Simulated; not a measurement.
# Ag2F6K2, a composed functional: a self-consistent calculation at fixed positions

Program: an electronic-structure code (development build), plane waves with its own PAW datasets. The cell is a known structure type with other elements put in, then strained and with its atoms displaced. It was generated, and needn't be a real material.

## Input

Lengths are in Å, energies in eV and positions fractional. Keys for the starting density, mixing and convergence are left out.

```yaml
crystal:
  lattice:
    - [-3.049402, 3.039948, 4.066849]
    - [3.027145, -3.028899, 4.041849]
    - [3.050446, 3.029943, -4.058555]
  atoms:
    - { symbol: Ag, position: [0.494424, 0.996082, 0.513432] }
    - { symbol: Ag, position: [0.008986, 0.489272, 0.511946] }
    - { symbol: F, position: [0.744589, 0.24822, 0.502186] }
    - { symbol: F, position: [0.25083, 0.743842, 0.497283] }
    - { symbol: K, position: [0.25579, 0.263845, 0.00139] }
    - { symbol: K, position: [0.745373, 0.744959, 0.984686] }
    - { symbol: F, position: [0.699029, 0.242199, 0.932578] }
    - { symbol: F, position: [0.279423, 0.27154, 0.518826] }
    - { symbol: F, position: [0.267509, 0.777457, 0.055616] }
    - { symbol: F, position: [0.760859, 0.763996, 0.515479] }
kpoints:
  mp_grid: { grid: [4, 4, 4], shift: [0.0, 0.0, 0.0] }
magnetization:
  spin_polarized: false
scf:
  occupations: { method: fermi_dirac, width: 0.1301 }
  lower_state_search: "off"
hamiltonian:
  pseudopotentials: { kind: paw }
  xc: { exchange: { b88: 0.54, rpbe: 0.46 }, correlation: pbesol }
basis:
  ecutwfc: 420
```

## Result

- Free energy: -23186.6958 eV per cell, -2318.6696 eV per atom (its zero depends on the PAW datasets)
- Energy extrapolated to zero smearing: -23186.6359 eV per cell
- Valence electrons: 98
- k-points at the start of the run: 36
- Spin: not polarised

Electrons near each atom are the smooth valence density's integral over a sphere (radii in Å: Ag 1.40, F 0.96, K 1.40). The spheres may overlap, only waves up to 11 Å⁻¹ are summed, and the values aren't ionic charges.

| Atom | Electrons |
|---|---|
| Ag 1 | 18.85 |
| Ag 2 | 18.15 |
| F 3 | 6.73 |
| F 4 | 6.76 |
| K 5 | 7.81 |
| K 6 | 7.81 |
| F 7 | 6.78 |
| F 8 | 6.72 |
| F 9 | 6.72 |
| F 10 | 6.69 |

Long-wave Fourier components of the smooth valence density, as its integral over the cell times exp(-iG·r), in electrons:

| h k l | d, Å | Re | Im |
|---|---|---|---|
| 1 0 -1 | 4.876 | 3.34 | 1.67 |
| 1 0 0 | 4.866 | -4.12 | -1.63 |
| 0 1 -1 | 4.853 | -3.42 | 0.90 |
| 0 1 0 | 4.850 | 0.05 | -0.69 |
| 0 0 1 | 4.295 | -30.8 | 4.74 |
| 1 -1 0 | 4.294 | -29.6 | -0.10 |
| 1 1 -1 | 4.054 | 29.3 | 2.34 |
| 1 -1 -1 | 3.039 | 24.9 | -2.21 |
| 1 -1 1 | 3.035 | 25.7 | -3.46 |
| 2 0 -1 | 2.957 | -23.8 | -4.09 |
| 1 1 -2 | 2.951 | -24.4 | -3.28 |
| 1 1 0 | 2.946 | -24.0 | 2.87 |
| 0 2 -1 | 2.939 | -23.1 | -2.29 |
| 2 -1 -1 | 2.581 | 0.06 | -2.82 |

This state isn't known to be the ground state.
